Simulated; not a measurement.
# GaO4, a composed functional: a self-consistent calculation at fixed positions

Program: an electronic-structure code (development build), plane waves with its own PAW datasets. The system is an isolated atom, molecule or cluster in a periodic box.

## Input

Lengths are in Å, energies in eV and positions fractional. Keys for the starting density, mixing and convergence are left out.

```yaml
crystal:
  lattice:
    - [9.71508, 0.0, 0.0]
    - [0.0, 9.71508, 0.0]
    - [0.0, 0.0, 9.71508]
  atoms:
    - { symbol: Ga, position: [0.5, 0.5, 0.5] }
    - { symbol: O, position: [0.594795754, 0.594795754, 0.594795754] }
    - { symbol: O, position: [0.594795754, 0.405204246, 0.405204246] }
    - { symbol: O, position: [0.405204246, 0.594795754, 0.405204246] }
    - { symbol: O, position: [0.405204246, 0.405204246, 0.594795754] }
kpoints:
  mp_grid: { grid: [1, 1, 1], shift: [0, 0, 0] }
magnetization:
  spin_polarized: true
scf:
  occupations: { method: fermi_dirac }
hamiltonian:
  pseudopotentials: { kind: paw }
  xc:
    exchange: pbe
    correlation: pbe
    exx: [{ coeff: 0.184, omega: 1.118 }, { coeff: 0.039 }]
basis:
  ecutwfc: 420
```

## Result

- Free energy: -6034.0575 eV per cell, -1206.8115 eV per atom (its zero depends on the PAW datasets)
- Valence electrons: 37
- Spin: collinear
- Total spin moment of the cell: about 5.0 μB

Electrons near each atom are the smooth valence density's integral over a sphere (radii in Å: Ga 1.40, O 0.95). The spheres may overlap, only waves up to 11 Å⁻¹ are summed, and the values aren't ionic charges. The spin moments are the program's own, from other spheres that don't overlap.

| Atom | Electrons | Spin moment, μB |
|---|---|---|
| Ga 1 | 16.62 | 0.12 |
| O 2 | 5.49 | 0.93 |
| O 3 | 5.51 | 0.89 |
| O 4 | 5.51 | 0.89 |
| O 5 | 5.49 | 0.93 |

Long-wave Fourier components of the smooth valence density, as its integral over the cell times exp(-iG·r), in electrons:

| h k l | d, Å | Re | Im |
|---|---|---|---|
| 0 0 1 | 9.715 | -31.6 | -0.02 |
| 0 1 0 | 9.715 | -31.5 | 0.00 |
| 1 0 0 | 9.715 | -31.6 | 0.00 |
| 0 1 1 | 6.870 | 27.2 | 0.02 |
| 0 1 -1 | 6.870 | 27.1 | -0.01 |
| 1 0 1 | 6.870 | 27.2 | -0.03 |
| 1 0 -1 | 6.870 | 27.2 | 0.02 |
| 1 1 0 | 6.870 | 27.2 | 0.00 |
| 1 -1 0 | 6.870 | 27.1 | 0.00 |
| 1 1 1 | 5.609 | -23.7 | -3.96 |
| 1 1 -1 | 5.609 | -23.7 | 3.96 |
| 1 -1 1 | 5.609 | -23.6 | 4.00 |
| 1 -1 -1 | 5.609 | -23.6 | -4.00 |
| 0 0 2 | 4.857 | 18.6 | 0.10 |

This state isn't known to be the ground state.
